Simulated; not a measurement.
# Cu2Al2O4, r2SCAN +U: a self-consistent calculation at fixed positions

Program: an electronic-structure code (development build), plane waves with its own PAW datasets. The cell matches entry 1531583 of the Crystallography Open Database, at 1.015 times its volume per atom.

## Input

Lengths are in Å, energies in eV and positions fractional. Keys for the starting density, mixing and convergence are left out.

```yaml
crystal:
  lattice:
    - [2.83333066, 0.0, 0.0]
    - [-1.41666533, 2.45374073, 0.0]
    - [0.0, 0.0, 11.33000585]
  atoms:
    - { symbol: Cu, position: [0.3333, 0.6667, 0.25] }
    - { symbol: Cu, position: [0.6666, 0.3333, 0.75] }
    - { symbol: Al, position: [0.0, 0.0, 0.0] }
    - { symbol: Al, position: [0.0, 0.0, 0.5] }
    - { symbol: O, position: [0.3333, 0.6667, 0.0843] }
    - { symbol: O, position: [0.6666, 0.3333, 0.5843] }
    - { symbol: O, position: [0.3333, 0.6667, 0.4157] }
    - { symbol: O, position: [0.6667, 0.3334, 0.9157] }
kpoints:
  mp_grid: { grid: [7, 7, 2], shift: [0.0, 0.0, 0.5] }
magnetization:
  spin_polarized: true
scf:
  occupations: { method: fermi_dirac }
hamiltonian:
  pseudopotentials: { kind: paw }
  xc: r2scan
  hubbard:
    projectors: all-electron-ortho-atomic
    sites: [{ species: Cu, l: d, u: 4.15, j: 0.83 }]
basis:
  ecutwfc: 500
```

## Result

- Free energy: -16624.6529 eV per cell, -2078.0816 eV per atom (its zero depends on the PAW datasets)
- Energy extrapolated to zero smearing: -16624.6529 eV per cell
- Valence electrons: 68
- k-points at the start of the run: 49
- Spin: collinear, with every site's spin moment under 0.01 μB

Electrons near each atom are the smooth valence density's integral over a sphere (radii in Å: Cu 1.40, Al 1.40, O 0.95). The spheres may overlap, only waves up to 11 Å⁻¹ are summed, and the values aren't ionic charges.

| Atom | Electrons |
|---|---|
| Cu 1 | 18.89 |
| Cu 2 | 18.89 |
| Al 3 | 4.05 |
| Al 4 | 4.05 |
| O 5 | 5.91 |
| O 6 | 5.91 |
| O 7 | 5.91 |
| O 8 | 5.91 |

Long-wave Fourier components of the smooth valence density, as its integral over the cell times exp(-iG·r), in electrons:

| h k l | d, Å | Re | Im |
|---|---|---|---|
| 0 0 2 | 5.665 | -20.3 | 0.00 |
| 0 0 4 | 2.833 | 20.2 | 0.00 |
| 0 1 0 | 2.454 | -20.7 | 0.00 |
| 1 0 0 | 2.454 | -20.7 | -0.01 |
| 1 -1 0 | 2.454 | -20.7 | -0.01 |
| 0 1 1 | 2.398 | 29.1 | 0.00 |
| 0 1 -1 | 2.398 | -29.1 | 0.00 |
| 1 0 1 | 2.398 | -29.1 | -0.01 |
| 1 0 -1 | 2.398 | 29.1 | 0.01 |
| 1 -1 1 | 2.398 | 29.1 | 0.01 |
| 1 -1 -1 | 2.398 | -29.1 | -0.01 |
| 0 1 2 | 2.252 | 8.98 | 0.00 |
| 0 1 -2 | 2.252 | 8.98 | 0.00 |
| 1 0 2 | 2.252 | 8.98 | 0.01 |

This state isn't known to be the ground state.
